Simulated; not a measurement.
# Br2H2Sr2, PBE: a self-consistent calculation at fixed positions

Program: an electronic-structure code (development build), plane waves with its own PAW datasets. The cell is a known structure type with other elements put in, then strained and with its atoms displaced. It was generated, and needn't be a real material. It carries a charge of -1 e.

## Input

Lengths are in Å, energies in eV and positions fractional. Keys for the starting density, mixing and convergence are left out.

```yaml
crystal:
  lattice:
    - [4.005126, -0.067786, 0.021083]
    - [-0.067786, 3.996222, 0.034434]
    - [0.037499, 0.061244, 6.852566]
  atoms:
    - { symbol: Br, position: [0.272042, 0.228452, 0.643983], spin: 0.1667 }
    - { symbol: Br, position: [0.746055, 0.725255, 0.361772], spin: 0.1667 }
    - { symbol: H, position: [0.737559, 0.276239, 0.993667], spin: 0.1667 }
    - { symbol: H, position: [0.255747, 0.751925, 0.011518], spin: 0.1667 }
    - { symbol: Sr, position: [0.239817, 0.251657, 0.204664], spin: 0.1667 }
    - { symbol: Sr, position: [0.757692, 0.755598, 0.801668], spin: 0.1667 }
kpoints:
  mp_grid: { grid: [5, 5, 3], shift: [0.0, 0.0, 0.5] }
magnetization:
  spin_polarized: true
scf:
  occupations: { method: fermi_dirac, width: 0.0318 }
hamiltonian:
  pseudopotentials: { kind: paw }
  xc: pbe
basis:
  ecutwfc: 420
total_charge: -1.0
```

## Result

- Free energy: -12682.9256 eV per cell, -2113.8209 eV per atom (its zero depends on the PAW datasets)
- Energy extrapolated to zero smearing: -12682.9193 eV per cell
- Valence electrons: 37
- k-points at the start of the run: 38
- Spin: collinear
- Total spin moment of the cell: about 0.1 μB

Electrons near each atom are the smooth valence density's integral over a sphere (radii in Å: Br 1.40, H 0.66, Sr 1.40). The spheres may overlap, only waves up to 11 Å⁻¹ are summed, and the values aren't ionic charges. The spin moments are the program's own, from other spheres that don't overlap.

| Atom | Electrons | Spin moment, μB |
|---|---|---|
| Br 1 | 6.30 | 0.00 |
| Br 2 | 6.29 | 0.00 |
| H 3 | 0.68 | 0.00 |
| H 4 | 0.67 | 0.00 |
| Sr 5 | 8.26 | 0.01 |
| Sr 6 | 8.26 | 0.01 |

Long-wave Fourier components of the smooth valence density, as the integral over the cell of the density times exp(-iG·r), in electrons:

| h k l | d, Å | Re | Im |
|---|---|---|---|
| 0 0 1 | 6.851 | -0.46 | 0.00 |
| 1 0 0 | 4.003 | -0.11 | 0.04 |
| 0 1 0 | 3.994 | -0.07 | -0.01 |
| 0 1 1 | 3.478 | -4.77 | 1.19 |
| 1 0 1 | 3.473 | -4.43 | -0.34 |
| 1 0 -1 | 3.440 | 5.31 | 0.50 |
| 0 0 2 | 3.426 | -8.56 | 0.35 |
| 0 1 -1 | 3.424 | 4.67 | -0.93 |
| 1 -1 0 | 2.877 | 12.5 | -0.96 |
| 1 1 0 | 2.780 | -11.8 | -0.41 |
| 1 -1 -1 | 2.657 | -2.43 | 0.47 |
| 1 -1 1 | 2.648 | -1.25 | 0.45 |
| 0 1 2 | 2.623 | -8.68 | -0.20 |
| 1 0 2 | 2.617 | -9.14 | 0.55 |

This state isn't known to be the ground state.
